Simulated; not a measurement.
# La2Se4V2O2, r2SCAN: a self-consistent calculation at fixed positions

Program: an electronic-structure code (development build), plane waves with its own PAW datasets. The cell is a slab in vacuum. It was generated, and needn't be a real material.

## Input

Lengths are in Å, energies in eV and positions fractional. Keys for the starting density, mixing and convergence are left out.

```yaml
crystal:
  lattice:
    - [3.804097, 0.0, 0.0]
    - [-0.066377, -8.408688, 0.0]
    - [0.0, 0.0, 15.32026]
  atoms:
    - { symbol: La, position: [0.133547, 0.816595, 0.101852] }
    - { symbol: La, position: [0.591185, 0.232463, 0.133795] }
    - { symbol: Se, position: [0.536684, 0.808261, 0.272497] }
    - { symbol: Se, position: [0.53114, 0.213451, 0.346092] }
    - { symbol: Se, position: [0.54928, 0.536124, 0.044188] }
    - { symbol: Se, position: [0.087502, 0.452906, 0.202523] }
    - { symbol: V, position: [0.087873, 0.999379, 0.312392] }
    - { symbol: V, position: [0.548814, 0.489256, 0.31059] }
    - { symbol: O, position: [0.593381, 0.95804, 0.053005] }
    - { symbol: O, position: [0.036766, 0.068027, 0.185041] }
kpoints:
  mp_grid: { grid: [5, 2, 1], shift: [0.0, 0.5, 0.0] }
magnetization:
  spin_polarized: false
scf:
  occupations: { method: fermi_dirac }
  lower_state_search: "off"
hamiltonian:
  pseudopotentials: { kind: paw }
  xc: r2scan
basis:
  ecutwfc: 500
```

## Result

- Free energy: -41421.6624 eV per cell, -4142.1662 eV per atom (its zero depends on the PAW datasets)
- Energy extrapolated to zero smearing: -41421.4457 eV per cell
- Valence electrons: 124
- k-points at the start of the run: 5
- Spin: not polarised

Electrons near each atom are the smooth valence density's integral over a sphere (radii in Å: La 1.40, Se 1.40, V 1.40, O 0.95). The spheres may overlap, only waves up to 11 Å⁻¹ are summed, and the values aren't ionic charges.

| Atom | Electrons |
|---|---|
| La 1 | 8.23 |
| La 2 | 8.23 |
| Se 3 | 15.15 |
| Se 4 | 15.13 |
| Se 5 | 15.03 |
| Se 6 | 15.21 |
| V 7 | 11.97 |
| V 8 | 11.94 |
| O 9 | 5.63 |
| O 10 | 5.68 |

Long-wave Fourier components of the smooth valence density, as its integral over the cell times exp(-iG·r), in electrons:

| h k l | d, Å | Re | Im |
|---|---|---|---|
| 0 0 1 | 15.320 | 22.6 | -92.8 |
| 0 1 0 | 8.409 | -4.60 | -4.04 |
| 0 0 2 | 7.660 | -34.2 | -7.15 |
| 0 1 1 | 7.371 | -15.6 | 9.76 |
| 0 1 -1 | 7.371 | -4.48 | 9.80 |
| 0 1 2 | 5.663 | 2.72 | 13.1 |
| 0 1 -2 | 5.663 | -12.3 | -3.97 |
| 0 0 3 | 5.107 | 26.7 | 2.66 |
| 0 1 3 | 4.365 | -2.62 | 2.39 |
| 0 1 -3 | 4.365 | 8.46 | 3.87 |
| 0 2 0 | 4.204 | 19.0 | 8.00 |
| 0 2 1 | 4.054 | 23.2 | -8.52 |
| 0 2 -1 | 4.054 | 4.28 | 12.2 |
| 0 0 4 | 3.830 | 2.67 | -35.6 |

This state isn't known to be the ground state.
